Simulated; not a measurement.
# Mo2S4, PBE: a self-consistent calculation at fixed positions

Program: an electronic-structure code (development build), plane waves with its own PAW datasets. The cell is a known structure type with other elements put in, at an estimated volume. It was generated, and needn't be a real material.

## Input

Lengths are in Å, energies in eV and positions fractional. Keys for the starting density, mixing and convergence are left out.

```yaml
crystal:
  lattice:
    - [5.92668734, 0.0, 0.0]
    - [0.0, 5.92668734, 0.0]
    - [0.0, 0.0, 3.4401271]
  atoms:
    - { symbol: Mo, position: [0.0, 0.0, 0.0], spin: 2, spin_axis: [0.13811, -0.54725, 0.8255] }
    - { symbol: Mo, position: [0.5, 0.5, 0.5], spin: 2, spin_axis: [0.69089, -0.6119, -0.38504] }
    - { symbol: S, position: [0.3018, 0.3018, 0.0] }
    - { symbol: S, position: [0.1982, 0.8018, 0.5] }
    - { symbol: S, position: [0.6982, 0.6982, 0.0] }
    - { symbol: S, position: [0.8018, 0.1982, 0.5] }
kpoints:
  mp_grid: { grid: [3, 3, 5], shift: [0.0, 0.0, 0.5] }
magnetization:
  noncollinear: true
  spin_orbit: false
scf:
  occupations: { method: fermi_dirac }
hamiltonian:
  pseudopotentials: { kind: paw }
  xc: pbe
basis:
  ecutwfc: 420
```

## Result

- Free energy: -13522.8466 eV per cell, -2253.8078 eV per atom (its zero depends on the PAW datasets)
- Energy extrapolated to zero smearing: -13522.7588 eV per cell
- Valence electrons: 52
- k-points at the start of the run: 9
- Spin: spinor wavefunctions, with every site's spin moment under 0.01 μB

Electrons near each atom are the smooth valence density's integral over a sphere (radii in Å: Mo 1.40, S 1.32). The spheres may overlap, only waves up to 11 Å⁻¹ are summed, and the values aren't ionic charges.

| Atom | Electrons |
|---|---|
| Mo 1 | 12.69 |
| Mo 2 | 12.69 |
| S 3 | 5.42 |
| S 4 | 5.42 |
| S 5 | 5.42 |
| S 6 | 5.42 |

Long-wave Fourier components of the smooth valence density, as its integral over the cell times exp(-iG·r), in electrons:

| h k l | d, Å | Re | Im |
|---|---|---|---|
| 1 1 0 | 4.191 | 21.5 | 0.00 |
| 1 -1 0 | 4.191 | 21.5 | 0.00 |
| 0 1 1 | 2.975 | 11.9 | 0.00 |
| 0 1 -1 | 2.975 | 11.9 | 0.00 |
| 1 0 1 | 2.975 | 11.9 | 0.00 |
| 1 0 -1 | 2.975 | 11.9 | 0.00 |
| 0 2 0 | 2.963 | 7.04 | 0.00 |
| 2 0 0 | 2.963 | 7.04 | 0.00 |
| 1 1 1 | 2.659 | -7.25 | 0.00 |
| 1 1 -1 | 2.659 | -7.25 | 0.00 |
| 1 -1 1 | 2.659 | 7.25 | 0.00 |
| 1 -1 -1 | 2.659 | 7.25 | 0.00 |
| 1 2 0 | 2.651 | 4.79 | 0.00 |
| 1 -2 0 | 2.651 | -4.79 | 0.00 |

This state isn't known to be the ground state.
